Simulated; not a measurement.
# Sb2Mn2Eu, PBE with spin-orbit coupling: a self-consistent calculation at fixed positions

Program: an electronic-structure code (development build), plane waves with its own PAW datasets. The cell is strained, with displaced atoms. It was generated, and needn't be a real material.

## Input

Lengths are in Å, energies in eV and positions fractional. Keys for the starting density, mixing and convergence are left out.

```yaml
crystal:
  lattice:
    - [4.552613, 0.002116, -0.005839]
    - [-2.274474, 3.948166, 0.00295]
    - [-0.009787, 5.9e-05, 7.618115]
  atoms:
    - { symbol: Sb, position: [0.331229, 0.660034, 0.263054] }
    - { symbol: Sb, position: [0.667488, 0.32578, 0.748229] }
    - { symbol: Mn, position: [0.314086, 0.651934, 0.625439], spin: 4.5, spin_axis: [-0.75883, 0.49938, -0.41808] }
    - { symbol: Mn, position: [0.666667, 0.324323, 0.382019], spin: 4.5, spin_axis: [-0.75883, 0.49938, -0.41808] }
    - { symbol: Eu, position: [0.98599, 0.992339, 0.005955], spin: 7, spin_axis: [-0.75883, 0.49938, -0.41808] }
kpoints:
  mp_grid: { grid: [5, 5, 3], shift: [0.0, 0.0, 0.5] }
magnetization:
  noncollinear: true
  spin_orbit: true
scf:
  occupations: { method: fermi_dirac }
hamiltonian:
  pseudopotentials: { kind: paw_fr }
  xc: pbe
basis:
  ecutwfc: 420
```

## Result

- Free energy: -29549.1189 eV per cell, -5909.8238 eV per atom (its zero depends on the PAW datasets)
- Energy extrapolated to zero smearing: -29549.0594 eV per cell
- Valence electrons: 77
- k-points at the start of the run: 75
- Spin: spinor wavefunctions
- Total spin moment of the cell: about (-5.5, 4.0, 0.2) μB

Electrons near each atom are the smooth valence density's integral over a sphere (radii in Å: Sb 1.40, Mn 1.40, Eu 1.40). The spheres may overlap, only waves up to 11 Å⁻¹ are summed, and the values aren't ionic charges. The spin moments are the program's own, under a smooth weight round each atom that overlaps its neighbours', so an atom can show some of a neighbour's spin and they needn't add up to the total.

| Atom | Electrons | Spin moment (x, y, z), μB |
|---|---|---|
| Sb 1 | 13.28 | 0.02, -0.01, 0.00 |
| Sb 2 | 13.27 | 0.00, 0.00, 0.00 |
| Mn 3 | 13.99 | -2.81, 2.37, 0.17 |
| Mn 4 | 13.99 | 2.81, -2.37, -0.17 |
| Eu 5 | 14.76 | -5.09, 3.76, 0.23 |

Long-wave Fourier components of the smooth valence density, as its integral over the cell times exp(-iG·r), in electrons:

| h k l | d, Å | Re | Im |
|---|---|---|---|
| 0 0 1 | 7.618 | -6.28 | -0.06 |
| 0 1 0 | 3.949 | -11.2 | -0.83 |
| 1 0 0 | 3.946 | -9.44 | 0.37 |
| 1 -1 0 | 3.943 | -12.0 | 1.10 |
| 0 0 2 | 3.809 | -8.53 | 0.58 |
| 1 0 -1 | 3.507 | 22.1 | 1.52 |
| 0 1 1 | 3.506 | 23.8 | 0.02 |
| 0 1 -1 | 3.506 | 15.6 | 1.70 |
| 1 -1 -1 | 3.505 | 15.9 | 1.14 |
| 1 0 1 | 3.501 | 15.0 | 1.88 |
| 1 -1 1 | 3.498 | 24.1 | -1.15 |
| 1 0 -2 | 2.744 | 32.5 | 3.78 |
| 1 -1 -2 | 2.743 | 1.70 | 0.77 |
| 0 1 2 | 2.742 | 32.0 | 0.05 |

This state isn't known to be the ground state.
